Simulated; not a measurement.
# NaNbO3, r2SCAN0: a self-consistent calculation at fixed positions

Program: an electronic-structure code (development build), plane waves with its own PAW datasets. The cell matches entry 1011064 of the Crystallography Open Database, at 0.958 times its volume per atom.

## Input

Lengths are in Å, energies in eV and positions fractional. Keys for the starting density, mixing and convergence are left out.

```yaml
crystal:
  lattice:
    - [3.851063, 0.0, 0.0]
    - [0.0, 3.851063, 0.0]
    - [0.0, 0.0, 3.851063]
  atoms:
    - { symbol: Na, position: [0.0, 0.0, 0.0] }
    - { symbol: Nb, position: [0.5, 0.5, 0.5] }
    - { symbol: O, position: [0.5, 0.5, 0.0] }
    - { symbol: O, position: [0.0, 0.5, 0.5] }
    - { symbol: O, position: [0.5, 0.0, 0.5] }
kpoints:
  mp_grid: { grid: [3, 3, 3], shift: [0, 0, 0] }
magnetization:
  spin_polarized: false
scf:
  occupations: { method: fermi_dirac, width: 0.0586 }
hamiltonian:
  pseudopotentials: { kind: paw }
  xc: r2scan0
basis:
  ecutwfc: 500
```

## Result

The hybrid ran on the mesh above. Its free energy and density were then corrected to a 5×5×5 mesh, by adding the change that an r2SCAN run showed between the two meshes.

- Free energy: -7761.1506 eV per cell, -1552.2301 eV per atom (its zero depends on the PAW datasets)
- Valence electrons: 40
- k-points at the start of the run: 4
- Spin: not polarised

Electrons near each atom are the smooth valence density's integral over a sphere (radii in Å: Na 1.40, Nb 1.40, O 0.95). The spheres may overlap, only waves up to 11 Å⁻¹ are summed, and the values aren't ionic charges.

| Atom | Electrons |
|---|---|
| Na 1 | 8.25 |
| Nb 2 | 12.43 |
| O 3 | 5.90 |
| O 4 | 5.90 |
| O 5 | 5.90 |

Long-wave Fourier components of the smooth valence density, as its integral over the cell times exp(-iG·r), in electrons:

| h k l | d, Å | Re | Im |
|---|---|---|---|
| 0 0 1 | 3.851 | -6.07 | 0.00 |
| 0 1 0 | 3.851 | -6.07 | 0.00 |
| 1 0 0 | 3.851 | -6.07 | 0.00 |
| 0 1 1 | 2.723 | 7.96 | 0.00 |
| 0 1 -1 | 2.723 | 7.96 | 0.00 |
| 1 0 1 | 2.723 | 7.96 | 0.00 |
| 1 0 -1 | 2.723 | 7.96 | 0.00 |
| 1 1 0 | 2.723 | 7.96 | 0.00 |
| 1 -1 0 | 2.723 | 7.96 | 0.00 |
| 1 1 1 | 2.223 | 11.8 | 0.00 |
| 1 1 -1 | 2.223 | 11.8 | 0.00 |
| 1 -1 1 | 2.223 | 11.8 | 0.00 |
| 1 -1 -1 | 2.223 | 11.8 | 0.00 |
| 0 0 2 | 1.925 | 17.4 | 0.00 |

This state isn't known to be the ground state.
